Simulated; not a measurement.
# Cu2Ag2F4La2O2Te, a composed functional: a self-consistent calculation at fixed positions

Program: an electronic-structure code (development build), plane waves with its own PAW datasets. The cell is a stack of two films. It was generated, and needn't be a real material.

## Input

Lengths are in Å, energies in eV and positions fractional. Keys for the starting density, mixing and convergence are left out.

```yaml
crystal:
  lattice:
    - [4.617002, 0.022298, -0.016031]
    - [0.022298, 4.561742, -0.024014]
    - [-0.043495, -0.065152, 12.488832]
  atoms:
    - { symbol: Cu, position: [0.464608, 0.075829, 0.285752] }
    - { symbol: Cu, position: [0.906612, 0.068633, 0.057016] }
    - { symbol: Ag, position: [0.942474, 0.574705, 0.293109] }
    - { symbol: Ag, position: [0.413864, 0.586042, 0.070224] }
    - { symbol: F, position: [0.70103, 0.282242, 0.167601] }
    - { symbol: F, position: [0.241902, 0.3595, 0.412183] }
    - { symbol: F, position: [0.179728, 0.896348, 0.180854] }
    - { symbol: F, position: [0.641975, 0.821187, 0.409616] }
    - { symbol: La, position: [0.860327, 0.934343, 0.595493] }
    - { symbol: La, position: [0.345147, 0.418497, 0.752834] }
    - { symbol: O, position: [0.33634, 0.926296, 0.677582] }
    - { symbol: O, position: [0.841003, 0.46665, 0.686173] }
    - { symbol: Te, position: [0.831996, 0.9354, 0.899846] }
kpoints:
  mp_grid: { grid: [4, 4, 2], shift: [0.5, 0.5, 0.0] }
magnetization:
  spin_polarized: false
scf:
  occupations: { method: fermi_dirac }
  lower_state_search: "off"
hamiltonian:
  pseudopotentials: { kind: paw }
  xc:
    exchange: { pbe: { weight: 1.0, kappa: 1.056, mu: 0.225 } }
    correlation: { pbe: { weight: 1.0, beta: 0.0601 } }
basis:
  ecutwfc: 420
```

## Result

- Free energy: -52369.3170 eV per cell, -4028.4090 eV per atom (its zero depends on the PAW datasets)
- Energy extrapolated to zero smearing: -52369.2895 eV per cell
- Valence electrons: 154
- k-points at the start of the run: 16
- Spin: not polarised

Electrons near each atom are the smooth valence density's integral over a sphere (radii in Å: Cu 1.40, Ag 1.40, F 0.96, La 1.40, O 0.95, Te 1.40). The spheres may overlap, only waves up to 11 Å⁻¹ are summed, and the values aren't ionic charges.

| Atom | Electrons |
|---|---|
| Cu 1 | 18.30 |
| Cu 2 | 19.00 |
| Ag 3 | 17.92 |
| Ag 4 | 17.86 |
| F 5 | 6.72 |
| F 6 | 6.63 |
| F 7 | 6.71 |
| F 8 | 6.67 |
| La 9 | 8.10 |
| La 10 | 8.16 |
| O 11 | 5.64 |
| O 12 | 5.63 |
| Te 13 | 14.43 |

Long-wave Fourier components of the smooth valence density, as its integral over the cell times exp(-iG·r), in electrons:

| h k l | d, Å | Re | Im |
|---|---|---|---|
| 0 0 1 | 12.488 | 19.1 | -34.2 |
| 0 0 2 | 6.244 | -16.7 | -9.59 |
| 1 0 0 | 4.617 | 2.76 | 12.3 |
| 0 1 0 | 4.561 | 16.3 | 4.66 |
| 1 0 -1 | 4.340 | 8.39 | 1.06 |
| 1 0 1 | 4.321 | 2.60 | 13.6 |
| 0 1 -1 | 4.299 | 12.6 | -0.79 |
| 0 1 1 | 4.270 | 5.88 | -0.03 |
| 0 0 3 | 4.163 | 29.6 | -8.50 |
| 1 0 -2 | 3.724 | 12.6 | 9.55 |
| 0 1 -2 | 3.702 | 11.3 | 4.80 |
| 1 0 2 | 3.700 | 3.09 | 8.67 |
| 0 1 2 | 3.665 | 5.65 | 6.35 |
| 1 1 0 | 3.261 | 1.49 | 17.3 |

This state isn't known to be the ground state.
